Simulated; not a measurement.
# Ge2Co2Cr2Cl, PBE: a self-consistent calculation at fixed positions

Program: an electronic-structure code (development build), plane waves with its own PAW datasets. The cell is a crystal's, with a point defect. It was generated, and needn't be a real material.

## Input

Lengths are in Å, energies in eV and positions fractional. Keys for the starting density, mixing and convergence are left out.

```yaml
crystal:
  lattice:
    - [4.619271, 0.021857, 0.03994]
    - [-2.290707, 3.953721, 0.042207]
    - [0.050217, 0.09027, 5.550482]
  atoms:
    - { symbol: Ge, position: [0.31432, 0.656033, 0.731446] }
    - { symbol: Ge, position: [0.699395, 0.360533, 0.275687] }
    - { symbol: Co, position: [0.342787, 0.623738, 0.254969] }
    - { symbol: Co, position: [0.670792, 0.350329, 0.744405] }
    - { symbol: Cr, position: [0.977519, 0.99582, 0.035221] }
    - { symbol: Cr, position: [0.991023, 0.923586, 0.502233] }
    - { symbol: Cl, position: [0.676312, 0.549594, 0.019999] }
kpoints:
  mp_grid: { grid: [5, 5, 3], shift: [0.0, 0.0, 0.5] }
magnetization:
  spin_polarized: false
scf:
  occupations: { method: fermi_dirac }
  lower_state_search: "off"
hamiltonian:
  pseudopotentials: { kind: paw }
  xc: pbe
total_charge: -2
basis:
  ecutwfc: 420
```

## Result

- Free energy: -26635.4837 eV per cell, -3805.0691 eV per atom (its zero depends on the PAW datasets)
- Energy extrapolated to zero smearing: -26635.3126 eV per cell
- Valence electrons: 99
- k-points at the start of the run: 38
- Spin: not polarised

Electrons near each atom are the smooth valence density's integral over a sphere (radii in Å: Ge 1.40, Co 1.39, Cr 1.40, Cl 1.28). The spheres may overlap, only waves up to 11 Å⁻¹ are summed, and the values aren't ionic charges.

| Atom | Electrons |
|---|---|
| Ge 1 | 13.13 |
| Ge 2 | 14.51 |
| Co 3 | 17.00 |
| Co 4 | 17.73 |
| Cr 5 | 14.34 |
| Cr 6 | 13.42 |
| Cl 7 | 8.76 |

Long-wave Fourier components of the smooth valence density, as its integral over the cell times exp(-iG·r), in electrons:

| h k l | d, Å | Re | Im |
|---|---|---|---|
| 0 0 1 | 5.548 | 0.84 | -3.19 |
| 1 0 0 | 4.006 | -2.56 | 7.34 |
| 1 -1 0 | 3.975 | 3.42 | -5.59 |
| 0 1 0 | 3.963 | -15.4 | 6.05 |
| 1 0 1 | 3.297 | -3.67 | 2.06 |
| 0 1 1 | 3.274 | 3.62 | -2.05 |
| 1 -1 -1 | 3.232 | -2.92 | 8.59 |
| 1 -1 1 | 3.230 | 12.9 | -2.76 |
| 1 0 -1 | 3.201 | 2.62 | 5.40 |
| 0 1 -1 | 3.177 | -4.34 | -3.54 |
| 0 0 2 | 2.774 | -22.1 | -4.12 |
| 1 0 2 | 2.315 | 28.2 | -0.52 |
| 2 -1 0 | 2.309 | 52.1 | -2.71 |
| 0 1 2 | 2.307 | 37.9 | 1.47 |

This state isn't known to be the ground state.
